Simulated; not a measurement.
# Mg3La3Pt3, r2SCAN: a self-consistent calculation at fixed positions

Program: an electronic-structure code (development build), plane waves with its own PAW datasets. The cell is a slab in vacuum. It was generated, and needn't be a real material.

## Input

Lengths are in Å, energies in eV and positions fractional. Keys for the starting density, mixing and convergence are left out.

```yaml
crystal:
  lattice:
    - [7.299437, 0.0, 0.0]
    - [-3.66594, -6.314375, 0.0]
    - [0.0, 0.0, 19.41218136]
  atoms:
    - { symbol: Mg, position: [0.268237, 0.026882, 0.45338662] }
    - { symbol: Mg, position: [0.006484, 0.234736, 0.44829107] }
    - { symbol: Mg, position: [0.730194, 0.772554, 0.44537429] }
    - { symbol: La, position: [0.590594, 0.003386, 0.55744555] }
    - { symbol: La, position: [0.003004, 0.595735, 0.5582401] }
    - { symbol: La, position: [0.410582, 0.422416, 0.5540096] }
    - { symbol: Pt, position: [0.979332, 0.016611, 0.56213061] }
    - { symbol: Pt, position: [0.326861, 0.681268, 0.43786939] }
    - { symbol: Pt, position: [0.649548, 0.354915, 0.44512021] }
kpoints:
  mp_grid: { grid: [3, 3, 1], shift: [0.0, 0.0, 0.0] }
magnetization:
  spin_polarized: false
scf:
  occupations: { method: fermi_dirac, width: 0.027 }
  lower_state_search: "off"
hamiltonian:
  pseudopotentials: { kind: paw }
  xc: r2scan
efield:
  axis: 3
  dipole_correction: true
  amplitude: -0.198
basis:
  ecutwfc: 500
```

## Result

- Free energy: -62184.1820 eV per cell, -6909.3536 eV per atom (its zero depends on the PAW datasets)
- Energy extrapolated to zero smearing: -62184.1643 eV per cell
- Valence electrons: 117
- k-points at the start of the run: 5
- Spin: not polarised

Electrons near each atom are the smooth valence density's integral over a sphere (radii in Å: Mg 1.40, La 1.40, Pt 1.40). The spheres may overlap, only waves up to 11 Å⁻¹ are summed, and the values aren't ionic charges.

| Atom | Electrons |
|---|---|
| Mg 1 | 9.00 |
| Mg 2 | 8.93 |
| Mg 3 | 8.95 |
| La 4 | 8.25 |
| La 5 | 8.15 |
| La 6 | 8.23 |
| Pt 7 | 16.99 |
| Pt 8 | 16.89 |
| Pt 9 | 16.92 |

Long-wave Fourier components of the smooth valence density, as the integral over the cell of the density times exp(-iG·r), in electrons:

| h k l | d, Å | Re | Im |
|---|---|---|---|
| 0 0 1 | 19.412 | -108 | -4.16 |
| 0 0 2 | 9.706 | 82.8 | 8.79 |
| 0 0 3 | 6.471 | -49.0 | -13.6 |
| 1 -1 0 | 6.327 | 6.03 | 3.72 |
| 0 1 0 | 6.314 | 4.50 | -0.73 |
| 1 0 0 | 6.313 | 0.00 | 0.33 |
| 1 -1 1 | 6.015 | -6.58 | 2.49 |
| 1 -1 -1 | 6.015 | -4.81 | -8.73 |
| 0 1 1 | 6.005 | -2.99 | 7.83 |
| 0 1 -1 | 6.005 | -5.51 | -5.81 |
| 1 0 1 | 6.003 | -1.51 | 7.79 |
| 1 0 -1 | 6.003 | 1.63 | -8.45 |
| 1 -1 2 | 5.300 | 6.45 | -8.42 |
| 1 -1 -2 | 5.300 | 3.02 | 11.4 |

This state isn't known to be the ground state.
